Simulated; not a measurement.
# Lu2Br2O2, BLYP: a self-consistent calculation at fixed positions

Program: an electronic-structure code (development build), plane waves with its own PAW datasets. The cell matches entry 2214421 of the Crystallography Open Database, at 1.031 times its volume per atom.

## Input

Lengths are in Å, energies in eV and positions fractional. Keys for the starting density, mixing and convergence are left out.

```yaml
crystal:
  lattice:
    - [3.803226, 0.0, 0.0]
    - [0.0, 3.803226, 0.0]
    - [0.0, 0.0, 8.439714]
  atoms:
    - { symbol: Lu, position: [0.75, 0.75, 0.36724] }
    - { symbol: Lu, position: [0.25, 0.25, 0.63276] }
    - { symbol: Br, position: [0.25, 0.25, 0.1718] }
    - { symbol: Br, position: [0.75, 0.75, 0.8282] }
    - { symbol: O, position: [0.75, 0.25, 0.5] }
    - { symbol: O, position: [0.25, 0.75, 0.5] }
kpoints:
  mp_grid: { grid: [5, 5, 2], shift: [0.5, 0.5, 0.0] }
magnetization:
  spin_polarized: false
scf:
  occupations: { method: fermi_dirac }
  lower_state_search: "off"
hamiltonian:
  pseudopotentials: { kind: paw }
  xc: blyp
basis:
  ecutwfc: 420
```

## Result

- Free energy: -36252.5111 eV per cell, -6042.0852 eV per atom (its zero depends on the PAW datasets)
- Energy extrapolated to zero smearing: -36252.5111 eV per cell
- Valence electrons: 76
- k-points at the start of the run: 12
- Spin: not polarised

Electrons near each atom are the smooth valence density's integral over a sphere (radii in Å: Lu 1.40, Br 1.40, O 0.95). The spheres may overlap, only waves up to 11 Å⁻¹ are summed, and the values aren't ionic charges.

| Atom | Electrons |
|---|---|
| Lu 1 | 22.99 |
| Lu 2 | 22.99 |
| Br 3 | 6.12 |
| Br 4 | 6.12 |
| O 5 | 5.81 |
| O 6 | 5.81 |

Long-wave Fourier components of the smooth valence density, as its integral over the cell times exp(-iG·r), in electrons:

| h k l | d, Å | Re | Im |
|---|---|---|---|
| 0 0 1 | 8.440 | -37.2 | 0.00 |
| 0 0 2 | 4.220 | 1.86 | 0.00 |
| 0 1 1 | 3.467 | 20.9 | 0.00 |
| 0 1 -1 | 3.467 | -20.9 | 0.00 |
| 1 0 1 | 3.467 | 20.9 | 0.00 |
| 1 0 -1 | 3.467 | -20.9 | 0.00 |
| 0 1 2 | 2.825 | -37.3 | 0.00 |
| 0 1 -2 | 2.825 | 37.3 | 0.00 |
| 1 0 2 | 2.825 | -37.3 | 0.00 |
| 1 0 -2 | 2.825 | 37.3 | 0.00 |
| 0 0 3 | 2.813 | 12.9 | 0.00 |
| 1 1 0 | 2.689 | -28.2 | 0.00 |
| 1 -1 0 | 2.689 | 28.2 | 0.00 |
| 1 1 1 | 2.562 | 10.9 | 0.00 |

This state isn't known to be the ground state.
